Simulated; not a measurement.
# F6K2RbBi, a composed functional: a self-consistent calculation at fixed positions

Program: an electronic-structure code (development build), plane waves with its own PAW datasets. The cell is a crystal's, with a point defect. It was generated, and needn't be a real material.

## Input

Lengths are in Å, energies in eV and positions fractional. Keys for the starting density, mixing and convergence are left out.

```yaml
crystal:
  lattice:
    - [0.020339, 4.515549, 4.547267]
    - [4.567751, 0.016539, 4.551068]
    - [4.7135, 4.665098, -0.12921]
  atoms:
    - { symbol: F, position: [0.751225, 0.255865, 0.210294] }
    - { symbol: F, position: [0.205834, 0.789204, 0.246349] }
    - { symbol: F, position: [0.235305, 0.767357, 0.76738] }
    - { symbol: F, position: [0.799513, 0.244037, 0.734053] }
    - { symbol: F, position: [0.214091, 0.248, 0.762926] }
    - { symbol: F, position: [0.736998, 0.782357, 0.235457] }
    - { symbol: K, position: [0.477666, 0.512276, 0.499838] }
    - { symbol: K, position: [0.264125, 0.241622, 0.244021] }
    - { symbol: Rb, position: [0.769367, 0.732787, 0.744379] }
    - { symbol: Bi, position: [0.005454, 0.003717, 0.960574] }
kpoints:
  mp_grid: { grid: [4, 4, 4], shift: [0.5, 0.0, 0.0] }
magnetization:
  spin_polarized: false
scf:
  occupations: { method: fermi_dirac }
  lower_state_search: "off"
hamiltonian:
  pseudopotentials: { kind: paw }
  xc:
    exchange: { pbe: { weight: 1.0, kappa: 0.571, mu: 0.2258 } }
    correlation: pbe
basis:
  ecutwfc: 420
```

## Result

- Free energy: -23585.1817 eV per cell, -2358.5182 eV per atom (its zero depends on the PAW datasets)
- Energy extrapolated to zero smearing: -23585.1817 eV per cell
- Valence electrons: 84
- k-points at the start of the run: 32
- Spin: not polarised

Electrons near each atom are the smooth valence density's integral over a sphere (radii in Å: F 0.96, K 1.40, Rb 1.40, Bi 1.40). The spheres may overlap, only waves up to 11 Å⁻¹ are summed, and the values aren't ionic charges.

| Atom | Electrons |
|---|---|
| F 1 | 6.67 |
| F 2 | 6.69 |
| F 3 | 6.76 |
| F 4 | 6.76 |
| F 5 | 6.73 |
| F 6 | 6.68 |
| K 7 | 7.97 |
| K 8 | 7.77 |
| Rb 9 | 7.43 |
| Bi 10 | 13.08 |

Long-wave Fourier components of the smooth valence density, as its integral over the cell times exp(-iG·r), in electrons:

| h k l | d, Å | Re | Im |
|---|---|---|---|
| 0 0 1 | 5.485 | 7.14 | 2.37 |
| 1 1 1 | 5.284 | 9.23 | 2.07 |
| 0 1 0 | 5.260 | 7.79 | -0.47 |
| 1 0 0 | 5.252 | 10.0 | -1.62 |
| 0 1 1 | 4.627 | 17.6 | -1.33 |
| 1 1 0 | 4.611 | 17.7 | -2.53 |
| 1 0 1 | 4.579 | 17.5 | 7.01 |
| 1 1 2 | 3.314 | 12.6 | 4.02 |
| 1 0 -1 | 3.310 | 12.1 | -5.25 |
| 0 1 -1 | 3.296 | 12.5 | -0.82 |
| 1 2 1 | 3.224 | 12.4 | 1.08 |
| 2 1 1 | 3.204 | 13.2 | 0.78 |
| 1 -1 0 | 3.198 | 12.7 | -0.13 |
| 0 1 2 | 2.843 | -3.88 | 4.31 |

This state isn't known to be the ground state.
